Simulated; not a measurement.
# W2Ni2, PBE: a self-consistent calculation at fixed positions

Program: an electronic-structure code (development build), plane waves with its own PAW datasets. The cell is a known structure type with other elements put in, at an estimated volume. It was generated, and needn't be a real material.

## Input

Lengths are in Å, energies in eV and positions fractional. Keys for the starting density, mixing and convergence are left out.

```yaml
crystal:
  lattice:
    - [4.44852226, 0.0, 0.0]
    - [0.0, 5.38005006, 0.0]
    - [0.02693805, 0.0, 4.67657493]
  atoms:
    - { symbol: W, position: [0.0, 0.182, 0.25] }
    - { symbol: W, position: [0.0, 0.818, 0.75] }
    - { symbol: Ni, position: [0.5, 0.68, 0.25] }
    - { symbol: Ni, position: [0.5, 0.32, 0.75] }
kpoints:
  mp_grid: { grid: [4, 4, 4], shift: [0.0, 0.0, 0.5] }
magnetization:
  spin_polarized: false
scf:
  occupations: { method: fermi_dirac }
hamiltonian:
  pseudopotentials: { kind: paw }
  xc: pbe
basis:
  ecutwfc: 420
```

## Result

- Free energy: -32437.0458 eV per cell, -8109.2615 eV per atom (its zero depends on the PAW datasets)
- Energy extrapolated to zero smearing: -32436.9106 eV per cell
- Valence electrons: 64
- k-points at the start of the run: 24
- Spin: not polarised

Electrons near each atom are the smooth valence density's integral over a sphere (radii in Å: W 1.40, Ni 1.38). The spheres may overlap, only waves up to 11 Å⁻¹ are summed, and the values aren't ionic charges.

| Atom | Electrons |
|---|---|
| W 1 | 11.67 |
| W 2 | 11.67 |
| Ni 3 | 16.91 |
| Ni 4 | 16.91 |

Long-wave Fourier components of the smooth valence density, as the integral over the cell of the density times exp(-iG·r), in electrons:

| h k l | d, Å | Re | Im |
|---|---|---|---|
| 0 1 0 | 5.380 | -4.55 | 0.00 |
| 1 0 0 | 4.448 | -11.1 | 0.00 |
| 0 1 1 | 3.530 | 11.0 | 0.00 |
| 0 1 -1 | 3.530 | -11.0 | 0.00 |
| 1 1 0 | 3.428 | 19.3 | 0.00 |
| 1 -1 0 | 3.428 | 19.3 | 0.00 |
| 1 1 1 | 2.771 | -35.3 | 0.00 |
| 1 -1 1 | 2.771 | 35.3 | 0.00 |
| 1 1 -1 | 2.759 | 35.2 | 0.00 |
| 1 -1 -1 | 2.759 | -35.2 | 0.00 |
| 0 2 0 | 2.690 | -24.3 | 0.00 |
| 0 0 2 | 2.338 | -33.6 | 0.00 |
| 0 2 1 | 2.332 | -25.8 | 0.00 |
| 0 2 -1 | 2.332 | 25.8 | 0.00 |

This state isn't known to be the ground state. Spin polarisation was switched off, and a magnetic state may lie much lower.
